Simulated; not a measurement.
# NiMo2Se4, PBE: a self-consistent calculation at fixed positions

Program: an electronic-structure code (development build), plane waves with its own PAW datasets. The cell is a known structure type with other elements put in, then strained and with its atoms displaced. It was generated, and needn't be a real material.

## Input

Lengths are in Å, energies in eV and positions fractional. Keys for the starting density, mixing and convergence are left out.

```yaml
crystal:
  lattice:
    - [0.013444, 3.60654, -0.092263]
    - [3.020986, -1.791258, -0.014074]
    - [0.524434, 0.311127, -11.968353]
  atoms:
    - { symbol: Ni, position: [0.080696, 0.033913, 0.99158] }
    - { symbol: Mo, position: [0.944377, 0.904994, 0.726748] }
    - { symbol: Mo, position: [0.051096, 0.119461, 0.259628] }
    - { symbol: Se, position: [0.405278, 0.716203, 0.633528] }
    - { symbol: Se, position: [0.723623, 0.349971, 0.373146] }
    - { symbol: Se, position: [0.335127, 0.718613, 0.11664] }
    - { symbol: Se, position: [0.651113, 0.299392, 0.881444] }
kpoints:
  mp_grid: { grid: [6, 6, 2], shift: [0.0, 0.5, 0.0] }
magnetization:
  spin_polarized: false
scf:
  occupations: { method: gaussian, width: 0.1974 }
  lower_state_search: "off"
hamiltonian:
  pseudopotentials: { kind: paw }
  xc: pbe
basis:
  ecutwfc: 420
```

## Result

- Free energy: -37626.6865 eV per cell, -5375.2409 eV per atom (its zero depends on the PAW datasets)
- Energy extrapolated to zero smearing: -37626.6296 eV per cell
- Valence electrons: 110
- k-points at the start of the run: 36
- Spin: not polarised

Electrons near each atom are the smooth valence density's integral over a sphere (radii in Å: Ni 1.38, Mo 1.40, Se 1.40). The spheres may overlap, only waves up to 11 Å⁻¹ are summed, and the values aren't ionic charges.

| Atom | Electrons |
|---|---|
| Ni 1 | 17.89 |
| Mo 2 | 13.13 |
| Mo 3 | 12.90 |
| Se 4 | 15.69 |
| Se 5 | 15.39 |
| Se 6 | 15.28 |
| Se 7 | 15.35 |

Long-wave Fourier components of the smooth valence density, as the integral over the cell of the density times exp(-iG·r), in electrons:

| h k l | d, Å | Re | Im |
|---|---|---|---|
| 0 0 1 | 11.944 | 16.6 | 1.40 |
| 0 0 2 | 5.972 | -5.71 | -0.09 |
| 0 0 3 | 3.981 | 25.2 | 1.64 |
| 1 0 0 | 3.102 | 4.02 | -2.26 |
| 1 -1 0 | 3.088 | 1.41 | -1.73 |
| 1 0 1 | 3.059 | 4.03 | -16.5 |
| 0 1 0 | 3.022 | 11.2 | -1.65 |
| 1 -1 1 | 2.998 | 11.8 | -1.64 |
| 0 0 4 | 2.986 | -15.6 | 6.62 |
| 1 -1 -1 | 2.982 | 5.67 | -10.7 |
| 0 1 1 | 2.975 | 4.36 | -0.36 |
| 1 0 -1 | 2.947 | 13.5 | -5.20 |
| 0 1 -1 | 2.887 | 23.0 | -7.16 |
| 1 0 2 | 2.843 | -33.8 | -0.25 |

This state isn't known to be the ground state. Spin polarisation was switched off, and a magnetic state may lie much lower.
